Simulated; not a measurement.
# Ba2FeMoO6, PBEsol +U: a self-consistent calculation at fixed positions

Program: an electronic-structure code (development build), plane waves with its own PAW datasets. The cell is strained, with displaced atoms. It was generated, and needn't be a real material.

## Input

Lengths are in Å, energies in eV and positions fractional. Keys for the starting density, mixing and convergence are left out.

```yaml
crystal:
  lattice:
    - [0.071814, 4.045859, 4.138471]
    - [3.976474, 0.111789, 4.098496]
    - [3.922615, 3.952025, 0.165648]
  atoms:
    - { symbol: Ba, position: [0.270779, 0.226553, 0.258236], spin: 0.0 }
    - { symbol: Ba, position: [0.720736, 0.76243, 0.716748], spin: 0.0 }
    - { symbol: Fe, position: [0.556837, 0.470273, 0.454497], spin: 4.0 }
    - { symbol: Mo, position: [0.955734, 0.972909, 0.043265], spin: 2.0 }
    - { symbol: O, position: [0.714802, 0.254411, 0.249851], spin: 0.0 }
    - { symbol: O, position: [0.235531, 0.717268, 0.246134], spin: 0.0 }
    - { symbol: O, position: [0.235257, 0.782606, 0.751835], spin: 0.0 }
    - { symbol: O, position: [0.77024, 0.264781, 0.739841], spin: 0.0 }
    - { symbol: O, position: [0.278898, 0.25162, 0.75022], spin: 0.0 }
    - { symbol: O, position: [0.733796, 0.766432, 0.249673], spin: 0.0 }
kpoints:
  mp_grid: { grid: [4, 4, 4], shift: [0.0, 0.5, 0.0] }
magnetization:
  spin_polarized: true
scf:
  occupations: { method: fermi_dirac }
hamiltonian:
  pseudopotentials: { kind: paw }
  xc: pbesol
  hubbard:
    projectors: all-electron-ortho-atomic
    sites:
      - { species: Fe, l: d, u_eff: 1.07 }
      - { species: O, l: p, u_eff: 0.0 }
    v: [{ species: [Fe, O], l: [d, p], v: 1.03, r_cut: 2.019 }]
basis:
  ecutwfc: 420
```

## Result

- Free energy: -24442.0607 eV per cell, -2444.2061 eV per atom (its zero depends on the PAW datasets)
- Energy extrapolated to zero smearing: -24442.0211 eV per cell
- Valence electrons: 86
- k-points at the start of the run: 32
- Spin: collinear
- Total spin moment of the cell: about 4.0 μB

Electrons near each atom are the smooth valence density's integral over a sphere (radii in Å: Ba 1.40, Fe 1.40, Mo 1.40, O 0.95). The spheres may overlap, only waves up to 11 Å⁻¹ are summed, and the values aren't ionic charges. The spin moments are the program's own, from other spheres that don't overlap.

| Atom | Electrons | Spin moment, μB |
|---|---|---|
| Ba 1 | 7.50 | 0.00 |
| Ba 2 | 7.52 | 0.00 |
| Fe 3 | 16.59 | 3.03 |
| Mo 4 | 14.03 | -0.12 |
| O 5 | 5.87 | 0.14 |
| O 6 | 5.70 | 0.05 |
| O 7 | 5.69 | 0.02 |
| O 8 | 5.71 | 0.10 |
| O 9 | 5.60 | 0.20 |
| O 10 | 5.89 | 0.05 |

Long-wave Fourier components of the smooth valence density, as its integral over the cell times exp(-iG·r), in electrons:

| h k l | d, Å | Re | Im |
|---|---|---|---|
| 1 1 1 | 4.708 | 2.24 | 0.86 |
| 1 0 0 | 4.597 | -5.57 | 7.19 |
| 0 1 0 | 4.537 | -1.83 | -1.01 |
| 0 0 1 | 4.457 | -4.64 | -6.39 |
| 1 1 0 | 4.030 | 20.6 | 3.17 |
| 1 0 1 | 3.939 | 22.3 | -1.06 |
| 0 1 1 | 3.912 | 20.6 | 5.34 |
| 2 1 1 | 2.892 | 15.0 | 3.87 |
| 1 2 1 | 2.852 | 14.4 | 9.98 |
| 1 1 2 | 2.780 | 14.1 | 2.66 |
| 1 -1 0 | 2.771 | 13.4 | -6.45 |
| 1 0 -1 | 2.764 | 11.9 | -4.68 |
| 0 1 -1 | 2.747 | 14.0 | 1.13 |
| 2 2 1 | 2.477 | 1.47 | 4.33 |

This state isn't known to be the ground state.
